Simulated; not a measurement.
# Ce4NiPd3Pb2, a composed functional: a self-consistent calculation at fixed positions

Program: an electronic-structure code (development build), plane waves with its own PAW datasets. The cell is a crystal's, with a point defect. It was generated, and needn't be a real material.

## Input

Lengths are in Å, energies in eV and positions fractional. Keys for the starting density, mixing and convergence are left out.

```yaml
crystal:
  lattice:
    - [7.823281, -0.054338, 0.003993]
    - [-0.054338, 7.828247, -0.035894]
    - [0.001952, -0.017544, 3.815775]
  atoms:
    - { symbol: Ce, position: [0.167847, 0.671981, 0.567965] }
    - { symbol: Ce, position: [0.33999, 0.183018, 0.546524] }
    - { symbol: Ce, position: [0.802902, 0.330195, 0.463771] }
    - { symbol: Ce, position: [0.665046, 0.835588, 0.558763] }
    - { symbol: Ni, position: [0.398714, 0.856036, 0.975765] }
    - { symbol: Pd, position: [0.105997, 0.359079, 0.008174] }
    - { symbol: Pd, position: [0.651455, 0.125096, 0.98151] }
    - { symbol: Pd, position: [0.8976, 0.622167, 0.025699] }
    - { symbol: Pb, position: [0.987491, 0.007563, 0.96018] }
    - { symbol: Pb, position: [0.51467, 0.516315, 0.025584] }
kpoints:
  mp_grid: { grid: [3, 3, 5], shift: [0.5, 0.5, 0.5] }
magnetization:
  spin_polarized: false
scf:
  occupations: { method: fermi_dirac }
  lower_state_search: "off"
hamiltonian:
  pseudopotentials: { kind: paw }
  xc:
    exchange: { pbe: { weight: 1.0, kappa: 0.534, mu: 0.1988 } }
    correlation: { pbe: { weight: 1.0, beta: 0.0584 } }
basis:
  ecutwfc: 420
```

## Result

- Free energy: -76630.9679 eV per cell, -7663.0968 eV per atom (its zero depends on the PAW datasets)
- Energy extrapolated to zero smearing: -76630.5755 eV per cell
- Valence electrons: 148
- k-points at the start of the run: 23
- Spin: not polarised

Electrons near each atom are the smooth valence density's integral over a sphere (radii in Å: Ce 1.40, Ni 1.38, Pd 1.40, Pb 1.40). The spheres may overlap, only waves up to 11 Å⁻¹ are summed, and the values aren't ionic charges.

| Atom | Electrons |
|---|---|
| Ce 1 | 9.38 |
| Ce 2 | 9.32 |
| Ce 3 | 9.45 |
| Ce 4 | 9.44 |
| Ni 5 | 17.57 |
| Pd 6 | 17.37 |
| Pd 7 | 17.50 |
| Pd 8 | 17.41 |
| Pb 9 | 12.14 |
| Pb 10 | 12.15 |

Long-wave Fourier components of the smooth valence density, as its integral over the cell times exp(-iG·r), in electrons:

| h k l | d, Å | Re | Im |
|---|---|---|---|
| 0 1 0 | 7.827 | -0.52 | 0.51 |
| 1 0 0 | 7.823 | 0.79 | 6.25 |
| 1 -1 0 | 5.572 | -20.0 | 7.40 |
| 1 1 0 | 5.495 | -13.2 | -2.12 |
| 0 2 0 | 3.914 | -1.85 | -1.12 |
| 2 0 0 | 3.911 | 11.3 | -0.41 |
| 0 0 1 | 3.816 | 49.7 | 7.22 |
| 1 -2 0 | 3.520 | -16.0 | 10.5 |
| 2 -1 0 | 3.518 | 17.6 | -6.23 |
| 1 2 0 | 3.481 | 20.3 | 1.73 |
| 2 1 0 | 3.480 | -25.0 | 10.3 |
| 0 1 -1 | 3.442 | 3.64 | -6.82 |
| 1 0 1 | 3.431 | 6.17 | -0.28 |
| 1 0 -1 | 3.428 | -1.35 | 4.76 |

This state isn't known to be the ground state.
